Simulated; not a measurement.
# Cu2S2Fe2O2, PBE: a self-consistent calculation at fixed positions

Program: an electronic-structure code (development build), plane waves with its own PAW datasets. The cell matches entry 7129253 of the Crystallography Open Database, at 0.983 times its volume per atom.

## Input

Lengths are in Å, energies in eV and positions fractional. Keys for the starting density, mixing and convergence are left out.

```yaml
crystal:
  lattice:
    - [3.799862, 0.0, 0.0]
    - [0.0, 3.799862, 0.0]
    - [0.0, 0.0, 8.59515]
  atoms:
    - { symbol: Cu, position: [0.75, 0.25, 0.5] }
    - { symbol: Cu, position: [0.25, 0.75, 0.5] }
    - { symbol: S, position: [0.25, 0.25, 0.3442] }
    - { symbol: S, position: [0.75, 0.75, 0.6558] }
    - { symbol: Fe, position: [0.25, 0.75, 0.0] }
    - { symbol: Fe, position: [0.75, 0.25, 0.0] }
    - { symbol: O, position: [0.25, 0.25, 0.9256] }
    - { symbol: O, position: [0.75, 0.75, 0.0744] }
kpoints:
  mp_grid: { grid: [5, 5, 2], shift: [0.5, 0.5, 0.0] }
magnetization:
  spin_polarized: false
scf:
  occupations: { method: fermi_dirac }
  lower_state_search: "off"
hamiltonian:
  pseudopotentials: { kind: paw }
  xc: pbe
basis:
  ecutwfc: 420
```

## Result

- Free energy: -25146.7238 eV per cell, -3143.3405 eV per atom (its zero depends on the PAW datasets)
- Energy extrapolated to zero smearing: -25146.5135 eV per cell
- Valence electrons: 94
- k-points at the start of the run: 12
- Spin: not polarised

Electrons near each atom are the smooth valence density's integral over a sphere (radii in Å: Cu 1.40, S 1.32, Fe 1.40, O 0.95). The spheres may overlap, only waves up to 11 Å⁻¹ are summed, and the values aren't ionic charges.

| Atom | Electrons |
|---|---|
| Cu 1 | 18.83 |
| Cu 2 | 18.83 |
| S 3 | 5.32 |
| S 4 | 5.32 |
| Fe 5 | 15.83 |
| Fe 6 | 15.83 |
| O 7 | 5.60 |
| O 8 | 5.60 |

Long-wave Fourier components of the smooth valence density, as its integral over the cell times exp(-iG·r), in electrons:

| h k l | d, Å | Re | Im |
|---|---|---|---|
| 0 0 1 | 8.595 | -1.91 | 0.00 |
| 0 0 2 | 4.298 | 62.3 | 0.00 |
| 0 1 1 | 3.475 | -0.99 | 0.00 |
| 0 1 -1 | 3.475 | 0.99 | 0.00 |
| 1 0 1 | 3.475 | -0.99 | 0.00 |
| 1 0 -1 | 3.475 | 0.99 | 0.00 |
| 0 0 3 | 2.865 | -0.34 | 0.00 |
| 0 1 2 | 2.847 | 11.2 | 0.00 |
| 0 1 -2 | 2.847 | -11.2 | 0.00 |
| 1 0 2 | 2.847 | 11.2 | 0.00 |
| 1 0 -2 | 2.847 | -11.2 | 0.00 |
| 1 1 0 | 2.687 | 36.5 | 0.00 |
| 1 -1 0 | 2.687 | -36.5 | 0.00 |
| 1 1 1 | 2.564 | -11.0 | 0.00 |

This state isn't known to be the ground state.
